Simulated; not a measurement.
# Rh4Si4Nb4, PBE: a self-consistent calculation at fixed positions

Program: an electronic-structure code (development build), plane waves with its own PAW datasets. The cell is a slab in vacuum. It was generated, and needn't be a real material.

## Input

Lengths are in Å, energies in eV and positions fractional. Keys for the starting density, mixing and convergence are left out.

```yaml
crystal:
  lattice:
    - [3.782278, 0.0, 0.0]
    - [-0.024887, -6.429143, 0.0]
    - [0.0, 0.0, 15.046449]
  atoms:
    - { symbol: Rh, position: [0.203365, 0.162028, 0.394037] }
    - { symbol: Rh, position: [0.789222, 0.364741, 0.151237] }
    - { symbol: Rh, position: [0.247921, 0.66237, 0.087146] }
    - { symbol: Rh, position: [0.773194, 0.846074, 0.331313] }
    - { symbol: Si, position: [0.211465, 0.796905, 0.431954] }
    - { symbol: Si, position: [0.721756, 0.746538, 0.172684] }
    - { symbol: Si, position: [0.246766, 0.272683, 0.049245] }
    - { symbol: Si, position: [0.795631, 0.216606, 0.304988] }
    - { symbol: Nb, position: [0.243628, 0.038574, 0.203085] }
    - { symbol: Nb, position: [0.775992, 0.461247, 0.441838] }
    - { symbol: Nb, position: [0.294774, 0.529324, 0.284928] }
    - { symbol: Nb, position: [0.763526, 0.9639, 0.035508] }
kpoints:
  mp_grid: { grid: [5, 3, 1], shift: [0.0, 0.0, 0.0] }
magnetization:
  spin_polarized: false
scf:
  occupations: { method: fermi_dirac }
  lower_state_search: "off"
hamiltonian:
  pseudopotentials: { kind: paw }
  xc: pbe
basis:
  ecutwfc: 420
```

## Result

- Free energy: -46364.8969 eV per cell, -3863.7414 eV per atom (its zero depends on the PAW datasets)
- Energy extrapolated to zero smearing: -46364.7142 eV per cell
- Valence electrons: 136
- k-points at the start of the run: 8
- Spin: not polarised

Electrons near each atom are the smooth valence density's integral over a sphere (radii in Å: Rh 1.40, Si 1.40, Nb 1.40). The spheres may overlap, only waves up to 11 Å⁻¹ are summed, and the values aren't ionic charges.

| Atom | Electrons |
|---|---|
| Rh 1 | 16.63 |
| Rh 2 | 16.45 |
| Rh 3 | 16.43 |
| Rh 4 | 16.59 |
| Si 5 | 3.54 |
| Si 6 | 4.10 |
| Si 7 | 3.41 |
| Si 8 | 4.40 |
| Nb 9 | 11.31 |
| Nb 10 | 11.19 |
| Nb 11 | 11.23 |
| Nb 12 | 11.18 |

Long-wave Fourier components of the smooth valence density, as its integral over the cell times exp(-iG·r), in electrons:

| h k l | d, Å | Re | Im |
|---|---|---|---|
| 0 0 1 | 15.046 | 4.76 | -88.4 |
| 0 0 2 | 7.523 | -3.04 | 0.97 |
| 0 1 0 | 6.429 | -0.45 | 0.25 |
| 0 1 1 | 5.912 | 0.57 | 9.73 |
| 0 1 -1 | 5.912 | 1.35 | 8.05 |
| 0 0 3 | 5.016 | 7.65 | -34.8 |
| 0 1 2 | 4.888 | 2.79 | 10.8 |
| 0 1 -2 | 4.888 | -3.92 | -9.57 |
| 0 1 3 | 3.954 | 15.5 | 18.3 |
| 0 1 -3 | 3.954 | 19.1 | 10.4 |
| 1 0 0 | 3.782 | 9.53 | -0.09 |
| 0 0 4 | 3.762 | -19.8 | -4.96 |
| 1 0 1 | 3.668 | -4.64 | -5.85 |
| 1 0 -1 | 3.668 | -0.36 | 5.08 |

This state isn't known to be the ground state.
